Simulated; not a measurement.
# Er3In3Rh3, r2SCAN: a self-consistent calculation at fixed positions

Program: an electronic-structure code (development build), plane waves with its own PAW datasets. The cell is a known structure type with other elements put in, at an estimated volume. It was generated, and needn't be a real material.

## Input

Lengths are in Å, energies in eV and positions fractional. Keys for the starting density, mixing and convergence are left out.

```yaml
crystal:
  lattice:
    - [3.683836, 6.38059, 0.0]
    - [-3.683836, 6.38059, 0.0]
    - [0.0, 0.0, 4.551446]
  symmetry: { detect: false, time_reversal: true }
  atoms:
    - { symbol: Er, position: [0.56823, 0.43177, 0.0], spin: 3.0 }
    - { symbol: Er, position: [0.43177, 0.0, 0.0], spin: 3.0 }
    - { symbol: Er, position: [0.0, 0.56823, 0.0], spin: -3.0 }
    - { symbol: In, position: [0.0, 0.0, 0.0] }
    - { symbol: Rh, position: [0.2428, 0.7572, 0.5], spin: 1.0 }
    - { symbol: Rh, position: [0.7572, 0.0, 0.5], spin: 1.0 }
    - { symbol: Rh, position: [0.0, 0.2428, 0.5], spin: 1.0 }
    - { symbol: In, position: [0.3333, 0.3334, 0.5] }
    - { symbol: In, position: [0.6667, 0.6666, 0.5] }
kpoints:
  mp_grid: { grid: [3, 3, 4], shift: [0.0, 0.0, 0.0] }
magnetization:
  spin_polarized: true
scf:
  occupations: { method: fermi_dirac }
hamiltonian:
  pseudopotentials: { kind: paw }
  xc: r2scan
basis:
  ecutwfc: 500
```

## Result

- Free energy: -72384.5877 eV per cell, -8042.7320 eV per atom (its zero depends on the PAW datasets)
- Energy extrapolated to zero smearing: -72384.4285 eV per cell
- Valence electrons: 156
- k-points at the start of the run: 19
- Spin: collinear
- Total spin moment of the cell: about 2.9 μB

Electrons near each atom are the smooth valence density's integral over a sphere (radii in Å: Er 1.40, In 1.40, Rh 1.40). The spheres may overlap, only waves up to 11 Å⁻¹ are summed, and the values aren't ionic charges. The spin moments are the program's own, from other spheres that don't overlap.

| Atom | Electrons | Spin moment, μB |
|---|---|---|
| Er 1 | 19.71 | 2.88 |
| Er 2 | 19.71 | 2.88 |
| Er 3 | 19.71 | -2.89 |
| In 4 | 11.52 | 0.00 |
| Rh 5 | 16.02 | 0.00 |
| Rh 6 | 16.03 | 0.00 |
| Rh 7 | 16.02 | -0.02 |
| In 8 | 11.64 | 0.00 |
| In 9 | 11.64 | 0.00 |

Long-wave Fourier components of the smooth valence density, as its integral over the cell times exp(-iG·r), in electrons:

| h k l | d, Å | Re | Im |
|---|---|---|---|
| 1 0 0 | 6.381 | 0.63 | 0.00 |
| 0 1 0 | 6.381 | 0.62 | 0.00 |
| 1 1 0 | 6.381 | 0.63 | 0.00 |
| 0 0 1 | 4.551 | 1.54 | 0.00 |
| 0 1 1 | 3.705 | -9.01 | 0.00 |
| 0 1 -1 | 3.705 | -9.01 | 0.00 |
| 1 0 1 | 3.705 | -9.02 | 0.00 |
| 1 0 -1 | 3.705 | -9.02 | 0.00 |
| 1 1 1 | 3.705 | -9.02 | 0.00 |
| 1 1 -1 | 3.705 | -9.02 | 0.00 |
| 1 -1 0 | 3.684 | -3.47 | -1.72 |
| 2 1 0 | 3.684 | -3.47 | 1.71 |
| 1 2 0 | 3.684 | -3.47 | -1.71 |
| 2 0 0 | 3.190 | 23.1 | 0.00 |

This state isn't known to be the ground state. An open f shell has many self-consistent states, and a run often ends in a higher one.
